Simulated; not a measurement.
# PrPd, r2SCAN: a self-consistent calculation at fixed positions

Program: an electronic-structure code (development build), plane waves with its own PAW datasets. The cell is a known structure type with other elements put in, at an estimated volume. It was generated, and needn't be a real material.

## Input

Lengths are in Å, energies in eV and positions fractional. Keys for the starting density, mixing and convergence are left out.

```yaml
crystal:
  lattice:
    - [3.52324018, 0.0, 0.0]
    - [0.0, 3.52324018, 0.0]
    - [0.0, 0.0, 3.52324018]
  atoms:
    - { symbol: Pr, position: [0.5, 0.5, 0.5], spin: 2.0 }
    - { symbol: Pd, position: [0.0, 0.0, 0.0], spin: 1.0 }
kpoints:
  mp_grid: { grid: [5, 5, 5], shift: [0.5, 0.5, 0.5] }
magnetization:
  spin_polarized: true
scf:
  occupations: { method: fermi_dirac }
hamiltonian:
  pseudopotentials: { kind: paw }
  xc: r2scan
basis:
  ecutwfc: 500
```

## Result

- Free energy: -13935.9886 eV per cell, -6967.9943 eV per atom (its zero depends on the PAW datasets)
- Energy extrapolated to zero smearing: -13935.9509 eV per cell
- Valence electrons: 31
- k-points at the start of the run: 63 (the crystal's symmetry wasn't imposed)
- Spin: collinear
- Total spin moment of the cell: about 2.4 μB

Electrons near each atom are the smooth valence density's integral over a sphere (radii in Å: Pr 1.40, Pd 1.40). The spheres may overlap, only waves up to 11 Å⁻¹ are summed, and the values aren't ionic charges. The spin moments are the program's own, from other spheres that don't overlap.

| Atom | Electrons | Spin moment, μB |
|---|---|---|
| Pr 1 | 10.53 | 2.22 |
| Pd 2 | 17.40 | -0.03 |

Long-wave Fourier components of the smooth valence density, as the integral over the cell of the density times exp(-iG·r), in electrons:

| h k l | d, Å | Re | Im |
|---|---|---|---|
| 0 0 1 | 3.523 | 6.24 | 0.00 |
| 0 1 0 | 3.523 | 6.24 | 0.00 |
| 1 0 0 | 3.523 | 6.24 | 0.00 |
| 0 1 1 | 2.491 | 14.0 | 0.00 |
| 0 1 -1 | 2.491 | 14.0 | 0.00 |
| 1 0 1 | 2.491 | 14.0 | 0.00 |
| 1 0 -1 | 2.491 | 14.0 | 0.00 |
| 1 1 0 | 2.491 | 14.0 | 0.00 |
| 1 -1 0 | 2.491 | 14.0 | 0.00 |
| 1 1 1 | 2.034 | 4.85 | 0.00 |
| 1 1 -1 | 2.034 | 4.85 | 0.00 |
| 1 -1 1 | 2.034 | 4.85 | 0.00 |
| 1 -1 -1 | 2.034 | 4.85 | 0.00 |
| 0 0 2 | 1.762 | 7.49 | 0.00 |

This state isn't known to be the ground state. An open f shell has many self-consistent states, and a run often ends in a higher one.
